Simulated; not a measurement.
# Lu, PBE: a self-consistent calculation at fixed positions

Program: an electronic-structure code (development build), plane waves with its own PAW datasets. The system is an isolated atom, molecule or cluster in a periodic box.

## Input

Lengths are in Å, energies in eV and positions fractional. Keys for the starting density, mixing and convergence are left out.

```yaml
crystal:
  lattice:
    - [5.780939, 0.0, 0.0]
    - [0.0, 5.35355, 0.0]
    - [0.0, 0.0, 9.513977]
  atoms:
    - { symbol: Lu, position: [0.237072, 0.627812, 0.458385] }
kpoints:
  mp_grid: { grid: [1, 1, 1], shift: [0.0, 0.0, 0.0] }
magnetization:
  spin_polarized: false
scf:
  occupations: { method: fermi_dirac }
  lower_state_search: "off"
hamiltonian:
  pseudopotentials: { kind: paw }
  xc: pbe
basis:
  ecutwfc: 420
```

## Result

- Free energy: -14729.6589 eV per cell, -14729.6589 eV per atom (its zero depends on the PAW datasets)
- Energy extrapolated to zero smearing: -14729.5467 eV per cell
- Valence electrons: 25
- k-points at the start of the run: 1
- Spin: not polarised

Electrons near each atom are the smooth valence density's integral over a sphere (radii in Å: Lu 1.40). The spheres may overlap, only waves up to 11 Å⁻¹ are summed, and the values aren't ionic charges.

| Atom | Electrons |
|---|---|
| Lu 1 | 22.62 |

Long-wave Fourier components of the smooth valence density, as its integral over the cell times exp(-iG·r), in electrons:

| h k l | d, Å | Re | Im |
|---|---|---|---|
| 0 0 1 | 9.514 | -22.9 | -6.14 |
| 1 0 0 | 5.781 | 1.77 | -21.7 |
| 0 1 0 | 5.354 | -14.8 | 15.3 |
| 1 0 1 | 4.940 | -7.04 | 19.7 |
| 1 0 -1 | 4.940 | 3.76 | 20.6 |
| 0 0 2 | 4.757 | 18.2 | 10.5 |
| 0 1 1 | 4.666 | 17.6 | -10.6 |
| 0 1 -1 | 4.666 | 9.97 | -18.0 |
| 1 1 0 | 3.928 | 12.7 | 14.5 |
| 1 -1 0 | 3.928 | -14.9 | 12.2 |
| 1 0 2 | 3.673 | 10.8 | -15.6 |
| 1 0 -2 | 3.673 | -8.11 | -17.2 |
| 1 1 1 | 3.631 | -8.31 | -16.8 |
| 1 1 -1 | 3.631 | -15.6 | -10.4 |

This state isn't known to be the ground state.
